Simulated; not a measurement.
# Os4S8, r2SCAN: a self-consistent calculation at fixed positions

Program: an electronic-structure code (development build), plane waves with its own PAW datasets. The cell matches entry 9008419 of the Crystallography Open Database, at 1.030 times its volume per atom.

## Input

Lengths are in Å, energies in eV and positions fractional. Keys for the starting density, mixing and convergence are left out.

```yaml
crystal:
  lattice:
    - [5.67445306, 0.0, 0.0]
    - [0.0, 5.67445306, 0.0]
    - [0.0, 0.0, 5.67445306]
  atoms:
    - { symbol: Os, position: [0.0, 0.0, 0.0] }
    - { symbol: Os, position: [0.5, 0.0, 0.5] }
    - { symbol: Os, position: [0.5, 0.5, 0.0] }
    - { symbol: Os, position: [0.0, 0.5, 0.5] }
    - { symbol: S, position: [0.38616, 0.38616, 0.38616] }
    - { symbol: S, position: [0.11384, 0.61384, 0.88616] }
    - { symbol: S, position: [0.88616, 0.11384, 0.61384] }
    - { symbol: S, position: [0.61384, 0.88616, 0.11384] }
    - { symbol: S, position: [0.61384, 0.61384, 0.61384] }
    - { symbol: S, position: [0.88616, 0.38616, 0.11384] }
    - { symbol: S, position: [0.11384, 0.88616, 0.38616] }
    - { symbol: S, position: [0.38616, 0.11384, 0.88616] }
kpoints:
  mp_grid: { grid: [3, 3, 3], shift: [0.5, 0.5, 0.5] }
magnetization:
  spin_polarized: false
scf:
  occupations: { method: fermi_dirac, width: 0.022 }
  lower_state_search: "off"
hamiltonian:
  pseudopotentials: { kind: paw }
  xc: r2scan
basis:
  ecutwfc: 500
```

## Result

- Free energy: -52842.9645 eV per cell, -4403.5804 eV per atom (its zero depends on the PAW datasets)
- Energy extrapolated to zero smearing: -52842.9645 eV per cell
- Valence electrons: 112
- k-points at the start of the run: 4
- Spin: not polarised

Electrons near each atom are the smooth valence density's integral over a sphere (radii in Å: Os 1.40, S 1.32). The spheres may overlap, only waves up to 11 Å⁻¹ are summed, and the values aren't ionic charges.

| Atom | Electrons |
|---|---|
| Os 1 | 15.21 |
| Os 2 | 15.21 |
| Os 3 | 15.21 |
| Os 4 | 15.21 |
| S 5 | 5.67 |
| S 6 | 5.67 |
| S 7 | 5.67 |
| S 8 | 5.67 |
| S 9 | 5.67 |
| S 10 | 5.67 |
| S 11 | 5.67 |
| S 12 | 5.67 |

Long-wave Fourier components of the smooth valence density, as its integral over the cell times exp(-iG·r), in electrons:

| h k l | d, Å | Re | Im |
|---|---|---|---|
| 1 1 1 | 3.276 | 29.7 | 0.00 |
| 1 1 -1 | 3.276 | 29.7 | 0.00 |
| 1 -1 1 | 3.276 | 29.7 | 0.00 |
| 1 -1 -1 | 3.276 | 29.7 | 0.00 |
| 0 0 2 | 2.837 | 36.9 | 0.00 |
| 0 2 0 | 2.837 | 36.9 | 0.00 |
| 2 0 0 | 2.837 | 36.9 | 0.00 |
| 0 2 1 | 2.538 | 9.27 | 0.00 |
| 0 2 -1 | 2.538 | -9.27 | 0.00 |
| 1 0 2 | 2.538 | 9.27 | 0.00 |
| 1 0 -2 | 2.538 | -9.27 | 0.00 |
| 2 1 0 | 2.538 | 9.27 | 0.00 |
| 2 -1 0 | 2.538 | -9.27 | 0.00 |
| 1 1 2 | 2.317 | -5.60 | 0.00 |

This state isn't known to be the ground state.
